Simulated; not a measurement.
# Ca4H8, a composed functional: a self-consistent calculation at fixed positions

Program: an electronic-structure code (development build), plane waves with its own PAW datasets. The cell is strained, with displaced atoms. It was generated, and needn't be a real material.

## Input

Lengths are in Å, energies in eV and positions fractional. Keys for the starting density, mixing and convergence are left out.

```yaml
crystal:
  lattice:
    - [6.155095, -0.105357, 0.049602]
    - [-0.063232, 3.459661, 0.069104]
    - [0.056312, 0.130717, 6.918575]
  atoms:
    - { symbol: Ca, position: [0.254533, 0.248578, 0.895168] }
    - { symbol: Ca, position: [0.243526, 0.755368, 0.395568] }
    - { symbol: Ca, position: [0.761513, 0.261281, 0.610523] }
    - { symbol: Ca, position: [0.739618, 0.739869, 0.103488] }
    - { symbol: H, position: [0.635432, 0.249108, 0.971951] }
    - { symbol: H, position: [0.866994, 0.756429, 0.463271] }
    - { symbol: H, position: [0.138185, 0.233445, 0.540775] }
    - { symbol: H, position: [0.368175, 0.745674, 0.039119] }
    - { symbol: H, position: [0.982064, 0.255165, 0.156316] }
    - { symbol: H, position: [0.51868, 0.734429, 0.659122] }
    - { symbol: H, position: [0.480112, 0.232168, 0.336125] }
    - { symbol: H, position: [0.02215, 0.761719, 0.842559] }
kpoints:
  mp_grid: { grid: [3, 5, 3], shift: [0.0, 0.5, 0.0] }
magnetization:
  spin_polarized: false
scf:
  occupations: { method: fermi_dirac, width: 0.0107 }
  lower_state_search: "off"
hamiltonian:
  pseudopotentials: { kind: paw }
  xc: { exchange: r2scan, correlation: pbe }
basis:
  ecutwfc: 500
```

## Result

- Free energy: -7422.4781 eV per cell, -618.5398 eV per atom (its zero depends on the PAW datasets)
- Energy extrapolated to zero smearing: -7422.4781 eV per cell
- Valence electrons: 48
- k-points at the start of the run: 23
- Spin: not polarised

Electrons near each atom are the smooth valence density's integral over a sphere (radii in Å: Ca 1.40, H 0.66). The spheres may overlap, only waves up to 11 Å⁻¹ are summed, and the values aren't ionic charges.

| Atom | Electrons |
|---|---|
| Ca 1 | 8.45 |
| Ca 2 | 8.46 |
| Ca 3 | 8.45 |
| Ca 4 | 8.47 |
| H 5 | 0.71 |
| H 6 | 0.70 |
| H 7 | 0.70 |
| H 8 | 0.70 |
| H 9 | 0.65 |
| H 10 | 0.65 |
| H 11 | 0.65 |
| H 12 | 0.65 |

Long-wave Fourier components of the smooth valence density, as the integral over the cell of the density times exp(-iG·r), in electrons:

| h k l | d, Å | Re | Im |
|---|---|---|---|
| 0 0 1 | 6.914 | 0.30 | 0.24 |
| 1 0 0 | 6.152 | 0.14 | -0.07 |
| 1 0 1 | 4.636 | -1.87 | 0.65 |
| 1 0 -1 | 4.557 | -1.51 | -0.15 |
| 0 0 2 | 3.457 | 7.94 | -0.27 |
| 0 1 0 | 3.456 | -0.43 | 0.00 |
| 0 1 1 | 3.141 | 12.1 | -0.36 |
| 2 0 0 | 3.076 | -20.0 | -0.08 |
| 1 -1 0 | 3.060 | 0.13 | -0.67 |
| 0 1 -1 | 3.044 | -12.2 | 0.00 |
| 1 0 2 | 3.036 | 21.3 | -0.18 |
| 1 0 -2 | 2.992 | -21.0 | -0.35 |
| 1 1 0 | 2.968 | 0.10 | -1.39 |
| 2 0 1 | 2.828 | -0.01 | -0.83 |

This state isn't known to be the ground state.
